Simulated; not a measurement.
# FeSnAg2S4, PBE: a self-consistent calculation at fixed positions

Program: an electronic-structure code (development build), plane waves with its own PAW datasets. The cell matches entry 1008963 of the Crystallography Open Database, at 1.011 times its volume per atom.

## Input

Lengths are in Å, energies in eV and positions fractional. Keys for the starting density, mixing and convergence are left out.

```yaml
crystal:
  lattice:
    - [0.0, 5.760947, 0.0]
    - [5.760947, 0.0, 0.0]
    - [2.880473, 2.880473, -5.499998]
  atoms:
    - { symbol: Fe, position: [0.0, 0.0, 0.0] }
    - { symbol: Sn, position: [0.5, 0.5, 0.0] }
    - { symbol: Ag, position: [0.25, 0.75, 0.5] }
    - { symbol: Ag, position: [0.75, 0.25, 0.5] }
    - { symbol: S, position: [0.377, 0.377, 0.736] }
    - { symbol: S, position: [0.623, 0.113, 0.264] }
    - { symbol: S, position: [0.887, 0.887, 0.736] }
    - { symbol: S, position: [0.113, 0.623, 0.264] }
kpoints:
  mp_grid: { grid: [4, 4, 4], shift: [0.0, 0.0, 0.5] }
magnetization:
  spin_polarized: false
scf:
  occupations: { method: fermi_dirac, width: 0.0177 }
  lower_state_search: "off"
hamiltonian:
  pseudopotentials: { kind: paw }
  xc: pbe
basis:
  ecutwfc: 420
```

## Result

- Free energy: -29293.6095 eV per cell, -3661.7012 eV per atom (its zero depends on the PAW datasets)
- Energy extrapolated to zero smearing: -29293.6040 eV per cell
- Valence electrons: 92
- k-points at the start of the run: 11
- Spin: not polarised

Electrons near each atom are the smooth valence density's integral over a sphere (radii in Å: Fe 1.40, Sn 1.40, Ag 1.40, S 1.32). The spheres may overlap, only waves up to 11 Å⁻¹ are summed, and the values aren't ionic charges.

| Atom | Electrons |
|---|---|
| Fe 1 | 15.24 |
| Sn 2 | 12.20 |
| Ag 3 | 18.25 |
| Ag 4 | 18.25 |
| S 5 | 5.37 |
| S 6 | 5.37 |
| S 7 | 5.37 |
| S 8 | 5.37 |

Long-wave Fourier components of the smooth valence density, as its integral over the cell times exp(-iG·r), in electrons:

| h k l | d, Å | Re | Im |
|---|---|---|---|
| 0 0 1 | 5.500 | -9.13 | 0.00 |
| 0 1 0 | 5.103 | 3.27 | 0.00 |
| 0 1 1 | 5.103 | 3.27 | 0.00 |
| 1 0 0 | 5.103 | 3.27 | 0.00 |
| 1 0 1 | 5.103 | 3.27 | 0.00 |
| 1 -1 0 | 4.074 | -7.00 | 0.00 |
| 1 1 1 | 4.074 | -7.00 | 0.00 |
| 1 -1 1 | 3.273 | 47.3 | 11.9 |
| 1 -1 -1 | 3.273 | 47.3 | -11.9 |
| 1 1 0 | 3.273 | 47.3 | 11.9 |
| 1 1 2 | 3.273 | 47.3 | -11.9 |
| 0 1 2 | 3.093 | 3.04 | 0.00 |
| 0 1 -1 | 3.093 | 3.04 | 0.00 |
| 1 0 2 | 3.093 | 3.04 | 0.00 |

This state isn't known to be the ground state.
